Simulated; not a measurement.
# BOC2H7, r2SCAN50: a self-consistent calculation at fixed positions

Program: an electronic-structure code (development build), plane waves with its own PAW datasets. The system is an isolated atom, molecule or cluster in a periodic box.

## Input

Lengths are in Å, energies in eV and positions fractional. Keys for the starting density, mixing and convergence are left out.

```yaml
crystal:
  lattice:
    - [9.856861, 0.0, 0.0]
    - [0.0, 12.941811, 0.0]
    - [0.0, 0.0, 10.830288]
  atoms:
    - { symbol: B, position: [0.51358861, 0.518087981, 0.5617171] }
    - { symbol: O, position: [0.405230251, 0.43214278, 0.533459077] }
    - { symbol: C, position: [0.487671857, 0.359934751, 0.446350466] }
    - { symbol: C, position: [0.517456719, 0.615290075, 0.468018278] }
    - { symbol: H, position: [0.594769749, 0.524940382, 0.631191865] }
    - { symbol: H, position: [0.572036358, 0.339199023, 0.492335623] }
    - { symbol: H, position: [0.503622559, 0.410776392, 0.368808135] }
    - { symbol: H, position: [0.423657155, 0.308635171, 0.428128493] }
    - { symbol: H, position: [0.58975089, 0.636302469, 0.431930289] }
    - { symbol: H, position: [0.418161504, 0.617154932, 0.413797891] }
    - { symbol: H, position: [0.489686599, 0.691364829, 0.522719116] }
kpoints:
  mp_grid: { grid: [1, 1, 1], shift: [0, 0, 0] }
magnetization:
  spin_polarized: true
scf:
  occupations: { method: fermi_dirac }
hamiltonian:
  pseudopotentials: { kind: paw }
  xc: r2scan50
total_charge: 1
basis:
  ecutwfc: 500
```

## Result

- Free energy: -1328.5801 eV per cell, -120.7800 eV per atom (its zero depends on the PAW datasets)
- Valence electrons: 23
- k-points at the start of the run: 1
- Spin: collinear
- Total spin moment of the cell: about 1.0 μB

Electrons near each atom are the smooth valence density's integral over a sphere (radii in Å: B 1.15, O 0.95, C 1.06, H 0.66). The spheres may overlap, only waves up to 11 Å⁻¹ are summed, and the values aren't ionic charges. The spin moments are the program's own, from other spheres that don't overlap.

| Atom | Electrons | Spin moment, μB |
|---|---|---|
| B 1 | 3.33 | -0.01 |
| O 2 | 5.52 | 0.68 |
| C 3 | 4.74 | 0.00 |
| C 4 | 4.68 | 0.01 |
| H 5 | 0.85 | 0.02 |
| H 6 | 0.98 | 0.01 |
| H 7 | 0.88 | 0.02 |
| H 8 | 1.10 | 0.00 |
| H 9 | 1.22 | 0.00 |
| H 10 | 0.81 | 0.00 |
| H 11 | 0.74 | 0.00 |

Long-wave Fourier components of the smooth valence density, as its integral over the cell times exp(-iG·r), in electrons:

| h k l | d, Å | Re | Im |
|---|---|---|---|
| 0 1 0 | 12.942 | -17.3 | -2.12 |
| 0 0 1 | 10.830 | -20.7 | -0.95 |
| 1 0 0 | 9.857 | -20.4 | -2.36 |
| 0 1 1 | 8.306 | 15.2 | 1.83 |
| 0 1 -1 | 8.306 | 15.9 | 2.00 |
| 1 1 0 | 7.841 | 13.3 | 3.69 |
| 1 -1 0 | 7.841 | 17.2 | 0.28 |
| 1 0 1 | 7.290 | 18.4 | 3.45 |
| 1 0 -1 | 7.290 | 18.4 | 1.27 |
| 0 2 0 | 6.471 | 5.28 | 2.90 |
| 1 1 1 | 6.351 | -11.5 | -3.76 |
| 1 1 -1 | 6.351 | -12.3 | -3.32 |
| 1 -1 1 | 6.351 | -16.0 | -0.56 |
| 1 -1 -1 | 6.351 | -15.0 | -0.47 |

This state isn't known to be the ground state.
